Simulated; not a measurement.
# BaP2Zn2, a composed functional: a self-consistent calculation at fixed positions

Program: an electronic-structure code (development build), plane waves with its own PAW datasets. The cell is strained, with displaced atoms. It was generated, and needn't be a real material.

## Input

Lengths are in Å, energies in eV and positions fractional. Keys for the starting density, mixing and convergence are left out.

```yaml
crystal:
  lattice:
    - [-0.027581, 4.081764, 0.060804]
    - [4.014506, -0.027581, 0.057131]
    - [1.899443, 1.927027, -6.87443]
  atoms:
    - { symbol: Ba, position: [0.941693, 0.96604, 0.029991] }
    - { symbol: P, position: [0.361091, 0.375296, 0.304302] }
    - { symbol: P, position: [0.582604, 0.692333, 0.714969] }
    - { symbol: Zn, position: [0.671792, 0.215514, 0.563803] }
    - { symbol: Zn, position: [0.228936, 0.736733, 0.524322] }
kpoints:
  mp_grid: { grid: [5, 5, 3], shift: [0.0, 0.0, 0.5] }
magnetization:
  spin_polarized: false
scf:
  occupations: { method: fermi_dirac, width: 0.1461 }
  lower_state_search: "off"
hamiltonian:
  pseudopotentials: { kind: paw }
  xc: { exchange: { pbe: 0.25, slater: 0.75 }, correlation: vwn5 }
basis:
  ecutwfc: 420
```

## Result

- Free energy: -13862.1240 eV per cell, -2772.4248 eV per atom (its zero depends on the PAW datasets)
- Energy extrapolated to zero smearing: -13862.1111 eV per cell
- Valence electrons: 44
- k-points at the start of the run: 38
- Spin: not polarised

Electrons near each atom are the smooth valence density's integral over a sphere (radii in Å: Ba 1.40, P 1.39, Zn 1.40). The spheres may overlap, only waves up to 11 Å⁻¹ are summed, and the values aren't ionic charges.

| Atom | Electrons |
|---|---|
| Ba 1 | 7.33 |
| P 2 | 4.47 |
| P 3 | 4.84 |
| Zn 4 | 11.56 |
| Zn 5 | 11.46 |

Long-wave Fourier components of the smooth valence density, as its integral over the cell times exp(-iG·r), in electrons:

| h k l | d, Å | Re | Im |
|---|---|---|---|
| 0 0 1 | 6.929 | -15.8 | 4.60 |
| 1 0 0 | 3.946 | -2.94 | -0.01 |
| 0 1 0 | 3.884 | 3.06 | 1.95 |
| 1 0 1 | 3.883 | 3.65 | 0.65 |
| 0 1 1 | 3.826 | 2.38 | 1.02 |
| 0 0 2 | 3.465 | 14.8 | -10.3 |
| 1 0 -1 | 3.104 | 10.5 | 5.55 |
| 0 1 -1 | 3.072 | 3.98 | -0.53 |
| 1 0 2 | 3.014 | 8.18 | -0.12 |
| 0 1 2 | 2.988 | 3.63 | -0.43 |
| 1 -1 0 | 2.882 | -10.1 | -0.88 |
| 1 1 1 | 2.841 | -9.94 | -2.15 |
| 1 1 0 | 2.667 | 15.6 | 8.22 |
| 1 -1 -1 | 2.661 | 16.5 | 7.39 |

This state isn't known to be the ground state.
